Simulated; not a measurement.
# DyB, PBE: a self-consistent calculation at fixed positions

Program: an electronic-structure code (development build), plane waves with its own PAW datasets. The system is an isolated atom, molecule or cluster in a periodic box.

## Input

Lengths are in Å, energies in eV and positions fractional. Keys for the starting density, mixing and convergence are left out.

```yaml
crystal:
  lattice:
    - [9.884168, 0.0, 0.0]
    - [0.0, 11.899388, 0.0]
    - [0.0, 0.0, 9.278505]
  atoms:
    - { symbol: Dy, position: [0.70329, 0.159702, 0.523755] }
    - { symbol: B, position: [0.755768, 0.360974, 0.327499] }
kpoints:
  mp_grid: { grid: [1, 1, 1], shift: [0.0, 0.0, 0.0] }
magnetization:
  spin_polarized: false
scf:
  occupations: { method: fermi_dirac }
  lower_state_search: "off"
hamiltonian:
  pseudopotentials: { kind: paw }
  xc: pbe
basis:
  ecutwfc: 420
```

## Result

- Free energy: -10750.4252 eV per cell, -5375.2126 eV per atom (its zero depends on the PAW datasets)
- Energy extrapolated to zero smearing: -10749.9257 eV per cell
- Valence electrons: 23
- k-points at the start of the run: 1
- Spin: not polarised

Electrons near each atom are the smooth valence density's integral over a sphere (radii in Å: Dy 1.40, B 1.15). The spheres may overlap, only waves up to 11 Å⁻¹ are summed, and the values aren't ionic charges.

| Atom | Electrons |
|---|---|
| Dy 1 | 17.79 |
| B 2 | 1.96 |

Long-wave Fourier components of the smooth valence density, as its integral over the cell times exp(-iG·r), in electrons:

| h k l | d, Å | Re | Im |
|---|---|---|---|
| 0 1 0 | 11.899 | 8.26 | -18.3 |
| 1 0 0 | 9.884 | -5.30 | 20.8 |
| 0 0 1 | 9.278 | -19.7 | 0.18 |
| 1 1 0 | 7.603 | 13.8 | 11.8 |
| 1 -1 0 | 7.603 | -19.5 | 3.20 |
| 0 1 1 | 7.317 | -8.32 | 18.9 |
| 0 1 -1 | 7.317 | -9.06 | 12.9 |
| 1 0 1 | 6.765 | 4.83 | -18.8 |
| 1 0 -1 | 6.765 | 5.18 | -17.1 |
| 0 2 0 | 5.950 | -7.68 | -13.1 |
| 1 1 1 | 5.881 | -15.3 | -12.0 |
| 1 1 -1 | 5.881 | -8.50 | -12.0 |
| 1 -1 1 | 5.881 | 15.2 | -4.57 |
| 1 -1 -1 | 5.881 | 19.2 | -3.15 |

This state isn't known to be the ground state.
